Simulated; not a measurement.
# Re2LaAg3, PBE: a self-consistent calculation at fixed positions

Program: an electronic-structure code (development build), plane waves with its own PAW datasets. The cell is a known structure type with other elements put in, then strained and with its atoms displaced. It was generated, and needn't be a real material.

## Input

Lengths are in Å, energies in eV and positions fractional. Keys for the starting density, mixing and convergence are left out.

```yaml
crystal:
  lattice:
    - [2.846811, 4.842466, -0.059373]
    - [-2.708891, 4.762839, -0.15903]
    - [0.080961, -0.102439, 4.574556]
  atoms:
    - { symbol: Re, position: [0.324306, 0.339672, 0.048001] }
    - { symbol: Re, position: [0.699888, 0.619249, 0.930442] }
    - { symbol: La, position: [0.061696, 0.983568, 0.985439] }
    - { symbol: Ag, position: [0.517158, 0.490222, 0.457595] }
    - { symbol: Ag, position: [0.490262, 0.972131, 0.468046] }
    - { symbol: Ag, position: [0.976504, 0.564587, 0.452349] }
kpoints:
  mp_grid: { grid: [4, 4, 4], shift: [0.5, 0.5, 0.5] }
magnetization:
  spin_polarized: false
scf:
  occupations: { method: fermi_dirac }
  lower_state_search: "off"
hamiltonian:
  pseudopotentials: { kind: paw }
  xc: pbe
basis:
  ecutwfc: 420
```

## Result

- Free energy: -50752.4650 eV per cell, -8458.7442 eV per atom (its zero depends on the PAW datasets)
- Energy extrapolated to zero smearing: -50752.3549 eV per cell
- Valence electrons: 98
- k-points at the start of the run: 32
- Spin: not polarised

Electrons near each atom are the smooth valence density's integral over a sphere (radii in Å: Re 1.40, La 1.40, Ag 1.40). The spheres may overlap, only waves up to 11 Å⁻¹ are summed, and the values aren't ionic charges.

| Atom | Electrons |
|---|---|
| Re 1 | 13.55 |
| Re 2 | 13.48 |
| La 3 | 8.29 |
| Ag 4 | 18.43 |
| Ag 5 | 18.33 |
| Ag 6 | 18.42 |

Long-wave Fourier components of the smooth valence density, as its integral over the cell times exp(-iG·r), in electrons:

| h k l | d, Å | Re | Im |
|---|---|---|---|
| 1 0 0 | 4.869 | -18.4 | 1.06 |
| 1 1 0 | 4.797 | -19.2 | -2.99 |
| 0 1 0 | 4.744 | -22.6 | 6.91 |
| 0 0 1 | 4.569 | -17.5 | -9.85 |
| 1 1 -1 | 3.387 | 2.77 | -4.16 |
| 0 1 -1 | 3.383 | 9.11 | -11.6 |
| 1 0 1 | 3.346 | 6.22 | -1.52 |
| 1 0 -1 | 3.317 | 16.5 | -6.93 |
| 1 1 1 | 3.235 | 14.8 | 2.12 |
| 0 1 1 | 3.205 | 2.66 | -4.12 |
| 2 1 0 | 2.808 | 5.53 | 4.19 |
| 1 -1 0 | 2.776 | 6.72 | -11.4 |
| 1 2 0 | 2.736 | 4.04 | -10.1 |
| 2 0 0 | 2.434 | 23.7 | 1.68 |

This state isn't known to be the ground state.
